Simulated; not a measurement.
# Sc2Zn6Co5Dy, r2SCAN: a self-consistent calculation at fixed positions

Program: an electronic-structure code (development build), plane waves with its own PAW datasets. The cell is a stack of two films. It was generated, and needn't be a real material.

## Input

Lengths are in Å, energies in eV and positions fractional. Keys for the starting density, mixing and convergence are left out.

```yaml
crystal:
  lattice:
    - [5.235148, 0.008074, -0.006144]
    - [2.610581, -4.553972, -0.001738]
    - [-0.01052, -0.002637, 8.970954]
  atoms:
    - { symbol: Sc, position: [0.454294, 0.617815, 0.136905] }
    - { symbol: Sc, position: [0.793086, 0.957678, 0.399577] }
    - { symbol: Zn, position: [0.958548, 0.115318, 0.120783] }
    - { symbol: Zn, position: [0.793402, 0.449802, 0.406668] }
    - { symbol: Zn, position: [0.93874, 0.618224, 0.136066] }
    - { symbol: Zn, position: [0.274306, 0.452882, 0.396152] }
    - { symbol: Zn, position: [0.45235, 0.105425, 0.131331] }
    - { symbol: Zn, position: [0.299657, 0.956408, 0.395478] }
    - { symbol: Co, position: [0.533758, 0.027695, 0.641578] }
    - { symbol: Co, position: [0.852508, 0.370863, 0.637793] }
    - { symbol: Co, position: [0.687324, 0.184457, 0.846893] }
    - { symbol: Co, position: [0.171087, 0.206773, 0.838974] }
    - { symbol: Co, position: [0.708266, 0.697346, 0.84777] }
    - { symbol: Dy, position: [0.179056, 0.699924, 0.642304] }
kpoints:
  mp_grid: { grid: [4, 4, 2], shift: [0.0, 0.0, 0.0] }
magnetization:
  spin_polarized: false
scf:
  occupations: { method: fermi_dirac }
  lower_state_search: standard
hamiltonian:
  pseudopotentials: { kind: paw }
  xc: r2scan
basis:
  ecutwfc: 500
```

## Result

- Free energy: -60500.5560 eV per cell, -4321.4683 eV per atom (its zero depends on the PAW datasets)
- Energy extrapolated to zero smearing: -60500.1587 eV per cell
- Valence electrons: 199
- k-points at the start of the run: 20
- Spin: not polarised

Electrons near each atom are the smooth valence density's integral over a sphere (radii in Å: Sc 1.40, Zn 1.40, Co 1.39, Dy 1.40). The spheres may overlap, only waves up to 11 Å⁻¹ are summed, and the values aren't ionic charges.

| Atom | Electrons |
|---|---|
| Sc 1 | 9.72 |
| Sc 2 | 9.96 |
| Zn 3 | 11.45 |
| Zn 4 | 11.82 |
| Zn 5 | 11.48 |
| Zn 6 | 11.68 |
| Zn 7 | 11.50 |
| Zn 8 | 11.62 |
| Co 9 | 16.70 |
| Co 10 | 16.82 |
| Co 11 | 16.52 |
| Co 12 | 16.51 |
| Co 13 | 16.52 |
| Dy 14 | 17.99 |

Long-wave Fourier components of the smooth valence density, as its integral over the cell times exp(-iG·r), in electrons:

| h k l | d, Å | Re | Im |
|---|---|---|---|
| 0 0 1 | 8.971 | -10.9 | 21.6 |
| 0 1 0 | 4.558 | 5.06 | -13.6 |
| 1 0 0 | 4.546 | 0.60 | 14.8 |
| 1 1 0 | 4.534 | -16.1 | -8.76 |
| 0 0 2 | 4.486 | -16.6 | -5.07 |
| 0 1 1 | 4.064 | 16.2 | -4.02 |
| 0 1 -1 | 4.063 | -3.03 | -11.3 |
| 1 0 -1 | 4.059 | 11.7 | 11.6 |
| 1 0 1 | 4.051 | -14.3 | 8.19 |
| 1 1 -1 | 4.049 | -10.5 | 3.41 |
| 1 1 1 | 4.043 | -3.26 | -11.0 |
| 0 1 2 | 3.198 | 9.50 | 3.46 |
| 1 0 -2 | 3.196 | 9.53 | 2.83 |
| 0 1 -2 | 3.196 | -13.8 | 2.14 |

This state isn't known to be the ground state.
